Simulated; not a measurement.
# Ni3Cu2Ce, PBE: a self-consistent calculation at fixed positions

Program: an electronic-structure code (development build), plane waves with its own PAW datasets. The cell is a known structure type with other elements put in, then strained and with its atoms displaced. It was generated, and needn't be a real material.

## Input

Lengths are in Å, energies in eV and positions fractional. Keys for the starting density, mixing and convergence are left out.

```yaml
crystal:
  lattice:
    - [2.755456, 4.358298, -0.114276]
    - [-2.454299, 4.184425, 0.0174]
    - [-0.105113, -0.044648, 4.021627]
  atoms:
    - { symbol: Ni, position: [0.511812, 0.513588, 0.495328], spin: 2.0 }
    - { symbol: Ni, position: [0.512074, 0.993346, 0.508641], spin: -2.0 }
    - { symbol: Ni, position: [0.977218, 0.488834, 0.49909], spin: 2.0 }
    - { symbol: Cu, position: [0.328751, 0.350889, 0.987795], spin: -1.0 }
    - { symbol: Cu, position: [0.684367, 0.653925, 0.986221], spin: 1.0 }
    - { symbol: Ce, position: [0.977469, 0.999269, 0.994723], spin: -1.0 }
kpoints:
  mp_grid: { grid: [4, 4, 5], shift: [0.0, 0.0, 0.5] }
magnetization:
  spin_polarized: true
scf:
  occupations: { method: fermi_dirac }
hamiltonian:
  pseudopotentials: { kind: paw }
  xc: pbe
basis:
  ecutwfc: 420
```

## Result

- Free energy: -37346.2455 eV per cell, -6224.3742 eV per atom (its zero depends on the PAW datasets)
- Energy extrapolated to zero smearing: -37346.1157 eV per cell
- Valence electrons: 104
- k-points at the start of the run: 42
- Spin: collinear
- Total spin moment of the cell: about -0.4 μB

Electrons near each atom are the smooth valence density's integral over a sphere (radii in Å: Ni 1.38, Cu 1.40, Ce 1.40). The spheres may overlap, only waves up to 11 Å⁻¹ are summed, and the values aren't ionic charges. The spin moments are the program's own, from other spheres that don't overlap.

| Atom | Electrons | Spin moment, μB |
|---|---|---|
| Ni 1 | 17.82 | 0.03 |
| Ni 2 | 17.74 | 0.04 |
| Ni 3 | 17.72 | 0.04 |
| Cu 4 | 18.73 | 0.00 |
| Cu 5 | 18.90 | 0.00 |
| Ce 6 | 9.36 | -0.40 |

Long-wave Fourier components of the smooth valence density, as its integral over the cell times exp(-iG·r), in electrons:

| h k l | d, Å | Re | Im |
|---|---|---|---|
| 1 0 0 | 4.577 | -23.0 | 6.34 |
| 0 1 0 | 4.309 | -27.5 | 1.20 |
| 1 1 0 | 4.263 | -24.0 | -3.28 |
| 0 0 1 | 4.017 | -6.68 | 3.18 |
| 1 0 -1 | 3.105 | 5.98 | -1.54 |
| 0 1 1 | 2.986 | 1.09 | -0.52 |
| 1 1 -1 | 2.953 | 4.04 | 8.04 |
| 1 0 1 | 2.940 | 5.10 | -4.12 |
| 1 1 1 | 2.895 | 3.76 | 3.89 |
| 0 1 -1 | 2.893 | 1.17 | -0.50 |
| 1 -1 0 | 2.598 | 17.5 | 0.47 |
| 2 1 0 | 2.568 | 18.4 | -4.52 |
| 1 2 0 | 2.425 | 16.3 | 4.79 |
| 2 0 0 | 2.288 | 21.0 | 1.78 |

This state isn't known to be the ground state. An open f shell has many self-consistent states, and a run often ends in a higher one.
